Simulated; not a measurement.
# Ag2F6Rb2, a composed functional: a self-consistent calculation at fixed positions

Program: an electronic-structure code (development build), plane waves with its own PAW datasets. The cell matches entry 1509323 of the Crystallography Open Database, at 1.002 times its volume per atom.

## Input

Lengths are in Å, energies in eV and positions fractional. Keys for the starting density, mixing and convergence are left out.

```yaml
crystal:
  lattice:
    - [-3.169858, 3.169858, 4.223141]
    - [3.169858, -3.169858, 4.223141]
    - [3.169858, 3.169858, -4.223141]
  atoms:
    - { symbol: Ag, position: [0.5, 0.0, 0.5] }
    - { symbol: Ag, position: [0.0, 0.5, 0.5] }
    - { symbol: F, position: [0.75, 0.25, 0.5] }
    - { symbol: F, position: [0.25, 0.75, 0.5] }
    - { symbol: Rb, position: [0.25, 0.25, 0.0] }
    - { symbol: Rb, position: [0.75, 0.75, 0.0] }
    - { symbol: F, position: [0.73, 0.23, 0.96] }
    - { symbol: F, position: [0.23, 0.27, 0.5] }
    - { symbol: F, position: [0.27, 0.77, 0.04] }
    - { symbol: F, position: [0.77, 0.73, 0.5] }
kpoints:
  mp_grid: { grid: [2, 2, 3], shift: [0, 0, 0] }
magnetization:
  spin_polarized: false
scf:
  occupations: { method: fermi_dirac, width: 0.0393 }
hamiltonian:
  pseudopotentials: { kind: paw }
  xc:
    exchange: pbe
    correlation: pbe
    exx: { coeff: 0.249, omega: 0.193 }
basis:
  ecutwfc: 420
```

## Result

The hybrid ran on the mesh above. Its free energy and density were then corrected to a 4×4×4 mesh, by adding the change that a PBE run showed between the two meshes.

- Free energy: -26576.9535 eV per cell, -2657.6953 eV per atom (its zero depends on the PAW datasets)
- Valence electrons: 98
- k-points at the start of the run: 6
- Spin: not polarised

Electrons near each atom are the smooth valence density's integral over a sphere (radii in Å: Ag 1.40, F 0.96, Rb 1.40). The spheres may overlap, only waves up to 11 Å⁻¹ are summed, and the values aren't ionic charges.

| Atom | Electrons |
|---|---|
| Ag 1 | 18.06 |
| Ag 2 | 18.07 |
| F 3 | 6.71 |
| F 4 | 6.71 |
| Rb 5 | 7.45 |
| Rb 6 | 7.45 |
| F 7 | 6.71 |
| F 8 | 6.71 |
| F 9 | 6.71 |
| F 10 | 6.71 |

Long-wave Fourier components of the smooth valence density, as its integral over the cell times exp(-iG·r), in electrons:

| h k l | d, Å | Re | Im |
|---|---|---|---|
| 0 0 1 | 4.483 | -31.8 | 0.00 |
| 1 -1 0 | 4.483 | -31.8 | 0.00 |
| 1 1 -1 | 4.223 | 31.1 | 0.00 |
| 1 -1 1 | 3.170 | 24.2 | 0.00 |
| 1 -1 -1 | 3.170 | 24.2 | 0.00 |
| 0 2 -1 | 3.074 | -23.3 | 0.00 |
| 1 1 0 | 3.074 | -23.3 | 0.00 |
| 1 1 -2 | 3.074 | -23.3 | 0.00 |
| 2 0 -1 | 3.074 | -23.3 | 0.00 |
| 0 1 1 | 2.688 | 5.03 | 0.00 |
| 0 1 -2 | 2.688 | -5.03 | 0.00 |
| 1 0 1 | 2.688 | -5.03 | 0.00 |
| 1 0 -2 | 2.688 | 5.03 | 0.00 |
| 1 -2 0 | 2.688 | -5.02 | 0.00 |

This state isn't known to be the ground state.
